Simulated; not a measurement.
# Br2, a composed functional: a self-consistent calculation at fixed positions

Program: an electronic-structure code (development build), plane waves with its own PAW datasets. The system is an isolated atom, molecule or cluster in a periodic box.

## Input

Lengths are in Å, energies in eV and positions fractional. Keys for the starting density, mixing and convergence are left out.

```yaml
crystal:
  lattice:
    - [13.862333, 0.0, 0.0]
    - [0.0, 14.102508, 0.0]
    - [0.0, 0.0, 12.639781]
  atoms:
    - { symbol: Br, position: [0.364361, 0.947302, 0.397866] }
    - { symbol: Br, position: [0.229876, 0.795076, 0.280069] }
kpoints:
  mp_grid: { grid: [1, 1, 1], shift: [0.0, 0.0, 0.0] }
magnetization:
  spin_polarized: false
scf:
  occupations: { method: methfessel_paxton, width: 0.1043 }
  lower_state_search: "off"
hamiltonian:
  pseudopotentials: { kind: paw }
  xc: { exchange: { slater: 0.42, rpw86: 0.58 }, correlation: pbe }
basis:
  ecutwfc: 420
```

## Result

- Free energy: -5495.4339 eV per cell, -2747.7169 eV per atom (its zero depends on the PAW datasets)
- Energy extrapolated to zero smearing: -5495.4313 eV per cell
- Valence electrons: 14
- k-points at the start of the run: 1
- Spin: not polarised

Electrons near each atom are the smooth valence density's integral over a sphere (radii in Å: Br 1.40). The spheres may overlap, only waves up to 11 Å⁻¹ are summed, and the values aren't ionic charges.

| Atom | Electrons |
|---|---|
| Br 1 | 5.68 |
| Br 2 | 5.68 |

Long-wave Fourier components of the smooth valence density, as its integral over the cell times exp(-iG·r), in electrons:

| h k l | d, Å | Re | Im |
|---|---|---|---|
| 0 1 0 | 14.102 | 8.23 | 8.64 |
| 1 0 0 | 13.862 | -3.57 | -11.7 |
| 0 0 1 | 12.640 | -6.56 | -10.5 |
| 1 1 0 | 9.886 | 3.96 | -7.03 |
| 1 -1 0 | 9.886 | -11.4 | -5.73 |
| 0 1 1 | 9.412 | 2.10 | -8.23 |
| 0 1 -1 | 9.412 | -12.3 | 2.53 |
| 1 0 1 | 9.340 | -5.89 | 6.78 |
| 1 0 -1 | 9.340 | 12.2 | 3.28 |
| 1 1 1 | 7.787 | -3.73 | 0.17 |
| 1 1 -1 | 7.787 | 5.01 | 9.21 |
| 1 -1 1 | 7.787 | 1.08 | 11.5 |
| 1 -1 -1 | 7.787 | 9.44 | -5.74 |
| 0 2 0 | 7.051 | -0.33 | 6.87 |

This state isn't known to be the ground state.
